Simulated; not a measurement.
# Tl3Se3As, a composed functional: a self-consistent calculation at fixed positions

Program: an electronic-structure code (development build), plane waves with its own PAW datasets. The cell is strained, with displaced atoms. It was generated, and needn't be a real material.

## Input

Lengths are in Å, energies in eV and positions fractional. Keys for the starting density, mixing and convergence are left out.

```yaml
crystal:
  lattice:
    - [4.969553, 2.885166, 2.400822]
    - [-4.91651, 2.821253, 2.367133]
    - [-0.028829, -5.707201, 2.384908]
  atoms:
    - { symbol: Tl, position: [0.212679, 0.215385, 0.597219] }
    - { symbol: Tl, position: [0.586662, 0.215246, 0.195154] }
    - { symbol: Tl, position: [0.203607, 0.574166, 0.200719] }
    - { symbol: Se, position: [0.662113, 0.652762, 0.043264] }
    - { symbol: Se, position: [0.034222, 0.638445, 0.657257] }
    - { symbol: Se, position: [0.657718, 0.029625, 0.651039] }
    - { symbol: As, position: [0.738651, 0.762667, 0.766542] }
kpoints:
  mp_grid: { grid: [3, 4, 4], shift: [0.5, 0.0, 0.5] }
magnetization:
  spin_polarized: false
scf:
  occupations: { method: fermi_dirac }
  lower_state_search: "off"
hamiltonian:
  pseudopotentials: { kind: paw }
  xc: { exchange: { rpbe: 0.57, b88: 0.43 }, correlation: pbe }
basis:
  ecutwfc: 420
```

## Result

- Free energy: -55708.8728 eV per cell, -7958.4104 eV per atom (its zero depends on the PAW datasets)
- Energy extrapolated to zero smearing: -55708.8368 eV per cell
- Valence electrons: 102
- k-points at the start of the run: 24
- Spin: not polarised

Electrons near each atom are the smooth valence density's integral over a sphere (radii in Å: Tl 1.40, Se 1.40, As 1.40). The spheres may overlap, only waves up to 11 Å⁻¹ are summed, and the values aren't ionic charges.

| Atom | Electrons |
|---|---|
| Tl 1 | 11.18 |
| Tl 2 | 11.18 |
| Tl 3 | 11.17 |
| Se 4 | 15.20 |
| Se 5 | 14.97 |
| Se 6 | 15.24 |
| As 7 | 14.69 |

Long-wave Fourier components of the smooth valence density, as the integral over the cell of the density times exp(-iG·r), in electrons:

| h k l | d, Å | Re | Im |
|---|---|---|---|
| 1 0 0 | 5.517 | -5.76 | 18.9 |
| 0 0 1 | 5.489 | -2.91 | 18.6 |
| 0 1 0 | 5.460 | -7.11 | 16.9 |
| 1 0 -1 | 4.970 | 0.96 | 1.50 |
| 1 -1 0 | 4.943 | 1.96 | 2.80 |
| 0 1 -1 | 4.915 | 1.28 | -0.48 |
| 1 -1 -1 | 3.679 | 15.4 | -10.2 |
| 1 1 -1 | 3.672 | 11.4 | 11.4 |
| 1 -1 1 | 3.667 | 9.80 | 6.49 |
| 1 0 1 | 3.304 | -24.1 | 21.6 |
| 1 1 0 | 3.300 | -28.0 | 21.6 |
| 0 1 1 | 3.296 | -24.6 | 22.6 |
| 2 0 -1 | 2.969 | -7.45 | 2.88 |
| 2 -1 0 | 2.961 | -7.89 | 5.04 |

This state isn't known to be the ground state.
